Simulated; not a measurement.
# Y2CaNiO5, r2SCAN: a self-consistent calculation at fixed positions

Program: an electronic-structure code (development build), plane waves with its own PAW datasets. The cell is a known structure type with other elements put in, at an estimated volume. It was generated, and needn't be a real material.

## Input

Lengths are in Å, energies in eV and positions fractional. Keys for the starting density, mixing and convergence are left out.

```yaml
crystal:
  lattice:
    - [0.0, 5.54641751, 0.0]
    - [3.62706538, 0.0, 0.0]
    - [1.81353269, 2.77320875, -5.45749312]
  atoms:
    - { symbol: "Y", position: [0.2027, 0.2027, 0.5946] }
    - { symbol: "Y", position: [0.7973, 0.7973, 0.4054] }
    - { symbol: Ca, position: [0.5, 0.0, 0.0] }
    - { symbol: Ni, position: [0.0, 0.5, 0.0] }
    - { symbol: O, position: [0.3883, 0.6486, 0.7028] }
    - { symbol: O, position: [0.9089, 0.6486, 0.7028] }
    - { symbol: O, position: [0.6117, 0.3514, 0.2972] }
    - { symbol: O, position: [0.0911, 0.3514, 0.2972] }
    - { symbol: O, position: [0.0, 0.0, 0.0] }
kpoints:
  mp_grid: { grid: [4, 5, 4], shift: [0.0, 0.0, 0.5] }
magnetization:
  spin_polarized: false
scf:
  occupations: { method: gaussian, width: 0.0609 }
  lower_state_search: "off"
hamiltonian:
  pseudopotentials: { kind: paw }
  xc: r2scan
basis:
  ecutwfc: 500
```

## Result

- Free energy: -18241.6379 eV per cell, -2026.8487 eV per atom (its zero depends on the PAW datasets)
- Energy extrapolated to zero smearing: -18241.6298 eV per cell
- Valence electrons: 80
- k-points at the start of the run: 26
- Spin: not polarised

Electrons near each atom are the smooth valence density's integral over a sphere (radii in Å: Y 1.40, Ca 1.40, Ni 1.38, O 0.95). The spheres may overlap, only waves up to 11 Å⁻¹ are summed, and the values aren't ionic charges.

| Atom | Electrons |
|---|---|
| Y 1 | 9.25 |
| Y 2 | 9.25 |
| Ca 3 | 8.27 |
| Ni 4 | 18.61 |
| O 5 | 5.76 |
| O 6 | 5.76 |
| O 7 | 5.76 |
| O 8 | 5.76 |
| O 9 | 5.92 |

Long-wave Fourier components of the smooth valence density, as its integral over the cell times exp(-iG·r), in electrons:

| h k l | d, Å | Re | Im |
|---|---|---|---|
| 0 0 1 | 5.457 | 9.31 | 0.00 |
| 1 0 0 | 4.945 | 19.5 | 0.00 |
| 1 0 1 | 4.945 | 19.5 | 0.00 |
| 0 1 0 | 3.442 | -11.5 | 0.00 |
| 0 1 1 | 3.442 | -11.5 | 0.00 |
| 1 0 -1 | 3.042 | 3.04 | 0.00 |
| 1 0 2 | 3.042 | 3.04 | 0.00 |
| 1 1 1 | 3.036 | -4.92 | 0.00 |
| 1 -1 0 | 3.036 | -4.92 | 0.00 |
| 2 0 1 | 2.773 | 14.9 | 0.00 |
| 0 0 2 | 2.729 | 11.7 | 0.00 |
| 1 1 0 | 2.653 | -20.9 | 0.00 |
| 1 1 2 | 2.653 | -20.9 | 0.00 |
| 1 -1 1 | 2.653 | -20.9 | 0.00 |

This state isn't known to be the ground state.
